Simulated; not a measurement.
# S7SeYb4Cd2, a composed functional: a self-consistent calculation at fixed positions

Program: an electronic-structure code (development build), plane waves with its own PAW datasets. The cell is a crystal's, with a point defect. It was generated, and needn't be a real material.

## Input

Lengths are in Å, energies in eV and positions fractional. Keys for the starting density, mixing and convergence are left out.

```yaml
crystal:
  lattice:
    - [0.037228, 5.35021, 5.558111]
    - [5.688579, -0.019723, 5.615062]
    - [5.803684, 5.522266, -0.134828]
  atoms:
    - { symbol: S, position: [0.354543, 0.403235, 0.36628] }
    - { symbol: S, position: [0.381404, 0.884601, 0.856403] }
    - { symbol: S, position: [0.381575, 0.387196, 0.851939] }
    - { symbol: Se, position: [0.873405, 0.373462, 0.881653] }
    - { symbol: S, position: [0.884019, 0.381075, 0.350604] }
    - { symbol: S, position: [0.868179, 0.883124, 0.891119] }
    - { symbol: S, position: [0.394531, 0.840645, 0.379469] }
    - { symbol: S, position: [0.882847, 0.877656, 0.386948] }
    - { symbol: Yb, position: [0.630042, 0.618855, 0.636079] }
    - { symbol: Yb, position: [0.10196, 0.633387, 0.623519] }
    - { symbol: Yb, position: [0.602811, 0.646288, 0.128325] }
    - { symbol: Yb, position: [0.637635, 0.104498, 0.629294] }
    - { symbol: Cd, position: [0.00071, 0.980925, 0.011262] }
    - { symbol: Cd, position: [0.237049, 0.257801, 0.247938] }
kpoints:
  mp_grid: { grid: [3, 3, 3], shift: [0.5, 0.0, 0.5] }
magnetization:
  spin_polarized: false
scf:
  occupations: { method: fermi_dirac }
  lower_state_search: "off"
hamiltonian:
  pseudopotentials: { kind: paw }
  xc:
    exchange: { pbe: { weight: 1.0, kappa: 0.493, mu: 0.2509 } }
    correlation: lyp
basis:
  ecutwfc: 420
```

## Result

- Free energy: -83586.6393 eV per cell, -5970.4742 eV per atom (its zero depends on the PAW datasets)
- Energy extrapolated to zero smearing: -83586.2589 eV per cell
- Valence electrons: 194
- k-points at the start of the run: 14
- Spin: not polarised

Electrons near each atom are the smooth valence density's integral over a sphere (radii in Å: S 1.32, Se 1.40, Yb 1.40, Cd 1.40). The spheres may overlap, only waves up to 11 Å⁻¹ are summed, and the values aren't ionic charges.

| Atom | Electrons |
|---|---|
| S 1 | 5.33 |
| S 2 | 5.41 |
| S 3 | 5.30 |
| Se 4 | 15.15 |
| S 5 | 5.42 |
| S 6 | 5.45 |
| S 7 | 5.37 |
| S 8 | 5.44 |
| Yb 9 | 22.01 |
| Yb 10 | 22.05 |
| Yb 11 | 22.01 |
| Yb 12 | 21.97 |
| Cd 13 | 18.97 |
| Cd 14 | 18.86 |

Long-wave Fourier components of the smooth valence density, as its integral over the cell times exp(-iG·r), in electrons:

| h k l | d, Å | Re | Im |
|---|---|---|---|
| 0 0 1 | 6.636 | -4.34 | 18.7 |
| 0 1 0 | 6.459 | -17.3 | 13.3 |
| 1 1 1 | 6.425 | -4.72 | -21.7 |
| 1 0 0 | 6.365 | -2.56 | 21.0 |
| 0 1 1 | 5.726 | 0.36 | -8.22 |
| 1 1 0 | 5.651 | -1.87 | -8.03 |
| 1 0 1 | 5.442 | -8.64 | 6.20 |
| 1 0 -1 | 4.048 | 40.6 | -0.50 |
| 1 1 2 | 3.999 | 40.2 | 7.13 |
| 1 2 1 | 3.996 | 22.3 | -2.28 |
| 0 1 -1 | 3.989 | 22.1 | -1.05 |
| 1 -1 0 | 3.893 | 21.8 | 6.79 |
| 2 1 1 | 3.854 | 39.8 | -0.27 |
| 0 1 2 | 3.483 | 51.3 | 28.9 |

This state isn't known to be the ground state.
